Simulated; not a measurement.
# Cu3Si4Sr2, PBE: a self-consistent calculation at fixed positions

Program: an electronic-structure code (development build), plane waves with its own PAW datasets. The cell is a crystal's, with a point defect. It was generated, and needn't be a real material.

## Input

Lengths are in Å, energies in eV and positions fractional. Keys for the starting density, mixing and convergence are left out.

```yaml
crystal:
  lattice:
    - [-1.815998, 2.055828, 4.976154]
    - [3.936597, -0.055452, 0.151222]
    - [1.705095, 5.83231, -4.88196]
  atoms:
    - { symbol: Cu, position: [0.119178, 0.244716, 0.621626] }
    - { symbol: Cu, position: [0.375055, 0.755601, 0.877446] }
    - { symbol: Cu, position: [0.874109, 0.747182, 0.371581] }
    - { symbol: Si, position: [0.071303, 0.377603, 0.306396] }
    - { symbol: Si, position: [0.559076, 0.376913, 0.809042] }
    - { symbol: Si, position: [0.426236, 0.624654, 0.188217] }
    - { symbol: Si, position: [0.929651, 0.630467, 0.691931] }
    - { symbol: Sr, position: [0.994253, 0.012358, 0.998065] }
    - { symbol: Sr, position: [0.506712, 0.993207, 0.503287] }
kpoints:
  mp_grid: { grid: [4, 5, 3], shift: [0.5, 0.5, 0.0] }
magnetization:
  spin_polarized: false
scf:
  occupations: { method: fermi_dirac }
  lower_state_search: "off"
hamiltonian:
  pseudopotentials: { kind: paw }
  xc: pbe
basis:
  ecutwfc: 420
```

## Result

- Free energy: -29508.2899 eV per cell, -3278.6989 eV per atom (its zero depends on the PAW datasets)
- Energy extrapolated to zero smearing: -29508.2338 eV per cell
- Valence electrons: 93
- k-points at the start of the run: 30
- Spin: not polarised

Electrons near each atom are the smooth valence density's integral over a sphere (radii in Å: Cu 1.40, Si 1.40, Sr 1.40). The spheres may overlap, only waves up to 11 Å⁻¹ are summed, and the values aren't ionic charges.

| Atom | Electrons |
|---|---|
| Cu 1 | 18.90 |
| Cu 2 | 18.90 |
| Cu 3 | 18.83 |
| Si 4 | 3.55 |
| Si 5 | 3.51 |
| Si 6 | 3.38 |
| Si 7 | 3.64 |
| Sr 8 | 8.27 |
| Sr 9 | 8.28 |

Long-wave Fourier components of the smooth valence density, as its integral over the cell times exp(-iG·r), in electrons:

| h k l | d, Å | Re | Im |
|---|---|---|---|
| 0 0 1 | 7.277 | -12.4 | 12.3 |
| 1 0 0 | 5.164 | 12.4 | -11.3 |
| 1 0 -1 | 5.016 | -36.1 | -0.22 |
| 0 1 0 | 3.753 | 7.47 | 15.7 |
| 1 0 1 | 3.700 | 5.84 | -16.0 |
| 0 0 2 | 3.639 | 6.88 | 15.5 |
| 1 -1 -1 | 3.568 | 5.73 | 15.6 |
| 1 0 -2 | 3.541 | 10.2 | 10.4 |
| 1 -1 0 | 3.469 | 10.5 | 11.6 |
| 0 1 1 | 3.469 | 11.2 | 12.0 |
| 0 1 -1 | 3.217 | -10.5 | 9.49 |
| 1 -1 -2 | 2.991 | -11.2 | 12.4 |
| 1 -1 1 | 2.824 | -30.4 | -0.48 |
| 0 1 2 | 2.742 | -30.3 | -1.21 |

This state isn't known to be the ground state.
